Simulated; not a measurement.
# BaPb2, PBE: a self-consistent calculation at fixed positions

Program: an electronic-structure code (development build), plane waves with its own PAW datasets. The system is an isolated atom, molecule or cluster in a periodic box.

## Input

Lengths are in Å, energies in eV and positions fractional. Keys for the starting density, mixing and convergence are left out.

```yaml
crystal:
  lattice:
    - [12.350931, 0.0, 0.0]
    - [0.0, 14.654264, 0.0]
    - [0.0, 0.0, 10.722868]
  atoms:
    - { symbol: Ba, position: [0.429863031, 0.464293771, 0.50384752] }
    - { symbol: Pb, position: [0.638039562, 0.30506809, 0.416917246] }
    - { symbol: Pb, position: [0.361960438, 0.69493191, 0.583082754] }
kpoints:
  mp_grid: { grid: [1, 1, 1], shift: [0.0, 0.0, 0.0] }
magnetization:
  spin_polarized: false
scf:
  occupations: { method: fermi_dirac }
  lower_state_search: "off"
hamiltonian:
  pseudopotentials: { kind: paw }
  xc: pbe
basis:
  ecutwfc: 420
```

## Result

- Free energy: -29757.0575 eV per cell, -9919.0192 eV per atom (its zero depends on the PAW datasets)
- Energy extrapolated to zero smearing: -29756.7654 eV per cell
- Valence electrons: 38
- k-points at the start of the run: 1
- Spin: not polarised

Electrons near each atom are the smooth valence density's integral over a sphere (radii in Å: Ba 1.40, Pb 1.40). The spheres may overlap, only waves up to 11 Å⁻¹ are summed, and the values aren't ionic charges.

| Atom | Electrons |
|---|---|
| Ba 1 | 7.32 |
| Pb 2 | 11.90 |
| Pb 3 | 11.89 |

Long-wave Fourier components of the smooth valence density, as its integral over the cell times exp(-iG·r), in electrons:

| h k l | d, Å | Re | Im |
|---|---|---|---|
| 0 1 0 | 14.654 | -18.2 | -1.96 |
| 1 0 0 | 12.351 | -25.6 | -3.72 |
| 0 0 1 | 10.723 | -31.8 | 0.20 |
| 1 1 0 | 9.444 | 31.3 | 5.20 |
| 1 -1 0 | 9.444 | -4.82 | 1.71 |
| 0 1 1 | 8.654 | 3.60 | 1.59 |
| 0 1 -1 | 8.654 | 27.7 | 2.03 |
| 1 0 1 | 8.097 | 31.4 | 3.28 |
| 1 0 -1 | 8.097 | 11.9 | 3.55 |
| 0 2 0 | 7.327 | -12.1 | 3.21 |
| 1 1 1 | 7.087 | -22.0 | -4.61 |
| 1 1 -1 | 7.087 | -30.4 | -4.95 |
| 1 -1 1 | 7.087 | -7.68 | -1.44 |
| 1 -1 -1 | 7.087 | 13.9 | -1.73 |

This state isn't known to be the ground state.
